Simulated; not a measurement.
# SmSb, r2SCAN +U with spin-orbit coupling: a self-consistent calculation at fixed positions

Program: an electronic-structure code (development build), plane waves with its own PAW datasets. The cell matches entry 1539419 of the Crystallography Open Database, at 0.993 times its volume per atom.

## Input

Lengths are in Å, energies in eV and positions fractional. Keys for the starting density, mixing and convergence are left out.

```yaml
crystal:
  lattice:
    - [0.0, 3.126183, 3.126183]
    - [3.126183, 0.0, 3.126183]
    - [3.126183, 3.126183, 0.0]
  atoms:
    - { symbol: Sm, position: [0.5, 0.5, 0.5] }
    - { symbol: Sb, position: [0.0, 0.0, 0.0] }
kpoints:
  mp_grid: { grid: [5, 5, 5], shift: [0.0, 0.0, 0.0] }
magnetization:
  noncollinear: true
  spin_orbit: true
scf:
  occupations: { method: cold, width: 0.017 }
hamiltonian:
  pseudopotentials: { kind: paw_fr }
  xc: r2scan
  hubbard:
    projectors: all-electron-ortho-atomic
    sites: [{ species: Sm, l: f, u_eff: 6.05 }]
basis:
  ecutwfc: 500
```

## Result

- Free energy: -14725.4742 eV per cell, -7362.7371 eV per atom (its zero depends on the PAW datasets)
- Energy extrapolated to zero smearing: -14725.4742 eV per cell
- Valence electrons: 31
- k-points at the start of the run: 63 (the crystal's symmetry wasn't imposed)
- Spin: spinor wavefunctions, with every site's spin moment under 0.01 μB

Electrons near each atom are the smooth valence density's integral over a sphere (radii in Å: Sm 1.40, Sb 1.40). The spheres may overlap, only waves up to 11 Å⁻¹ are summed, and the values aren't ionic charges.

| Atom | Electrons |
|---|---|
| Sm 1 | 13.79 |
| Sb 2 | 13.28 |

Eigenvalues of the Hubbard occupation matrices (spin and orbital together):

- Sm 1 4f: 0.00 0.00 0.00 0.00 0.00 0.00 0.00 0.00 0.93 0.93 0.95 0.95 0.99 0.99

Long-wave Fourier components of the smooth valence density, as its integral over the cell times exp(-iG·r), in electrons:

| h k l | d, Å | Re | Im |
|---|---|---|---|
| 0 0 1 | 3.610 | 0.06 | 0.00 |
| 0 1 0 | 3.610 | 0.03 | 0.00 |
| 1 0 0 | 3.610 | 0.06 | 0.00 |
| 1 1 1 | 3.610 | 0.06 | 0.00 |
| 0 1 1 | 3.126 | 18.3 | 0.00 |
| 1 0 1 | 3.126 | 18.3 | 0.00 |
| 1 1 0 | 3.126 | 18.3 | 0.00 |
| 0 1 -1 | 2.211 | 12.7 | 0.00 |
| 1 0 -1 | 2.211 | 12.7 | 0.00 |
| 1 1 2 | 2.211 | 12.7 | 0.00 |
| 1 2 1 | 2.211 | 12.7 | 0.00 |
| 1 -1 0 | 2.211 | 12.7 | 0.00 |
| 2 1 1 | 2.211 | 12.7 | 0.00 |
| 1 1 -1 | 1.885 | 0.67 | 0.00 |

A later search on this cell and these settings reached a state 2636 meV per atom lower, so the state above isn't the ground state. An open f shell has many self-consistent states, and a run often ends in a higher one.
